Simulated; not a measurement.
# OF2, a composed functional: a self-consistent calculation at fixed positions

Program: an electronic-structure code (development build), plane waves with its own PAW datasets. The system is an isolated atom, molecule or cluster in a periodic box.

## Input

Lengths are in Å, energies in eV and positions fractional. Keys for the starting density, mixing and convergence are left out.

```yaml
crystal:
  lattice:
    - [12.469051, 0.0, 0.0]
    - [0.0, 12.469051, 0.0]
    - [0.0, 0.0, 12.469051]
  atoms:
    - { symbol: O, position: [0.5, 0.5, 0.5] }
    - { symbol: F, position: [0.576490685, 0.5, 0.553063922] }
    - { symbol: F, position: [0.423509315, 0.5, 0.553063922] }
kpoints:
  mp_grid: { grid: [1, 1, 1], shift: [0.0, 0.0, 0.0] }
magnetization:
  spin_polarized: false
scf:
  occupations: { method: fermi_dirac }
  lower_state_search: "off"
hamiltonian:
  pseudopotentials: { kind: paw }
  xc: { exchange: { pbe: 0.7, rpw86: 0.3 }, correlation: pbe }
basis:
  ecutwfc: 420
```

## Result

- Free energy: -2178.1173 eV per cell, -726.0391 eV per atom (its zero depends on the PAW datasets)
- Energy extrapolated to zero smearing: -2178.1173 eV per cell
- Valence electrons: 20
- k-points at the start of the run: 1
- Spin: not polarised

Electrons near each atom are the smooth valence density's integral over a sphere (radii in Å: O 0.95, F 0.96). The spheres may overlap, only waves up to 11 Å⁻¹ are summed, and the values aren't ionic charges.

| Atom | Electrons |
|---|---|
| O 1 | 7.14 |
| F 2 | 7.30 |
| F 3 | 7.30 |

Long-wave Fourier components of the smooth valence density, as its integral over the cell times exp(-iG·r), in electrons:

| h k l | d, Å | Re | Im |
|---|---|---|---|
| 0 0 1 | 12.469 | -18.9 | 4.48 |
| 0 1 0 | 12.469 | -19.6 | 0.00 |
| 1 0 0 | 12.469 | -18.1 | 0.00 |
| 0 1 1 | 8.817 | 18.5 | -4.41 |
| 0 1 -1 | 8.817 | 18.5 | 4.41 |
| 1 0 1 | 8.817 | 17.0 | -3.90 |
| 1 0 -1 | 8.817 | 17.0 | 3.90 |
| 1 1 0 | 8.817 | 17.7 | 0.00 |
| 1 -1 0 | 8.817 | 17.7 | 0.00 |
| 1 1 1 | 7.199 | -16.7 | 3.83 |
| 1 1 -1 | 7.199 | -16.7 | -3.83 |
| 1 -1 1 | 7.199 | -16.7 | 3.83 |
| 1 -1 -1 | 7.199 | -16.7 | -3.83 |
| 0 0 2 | 6.234 | 15.7 | -8.03 |

This state isn't known to be the ground state.
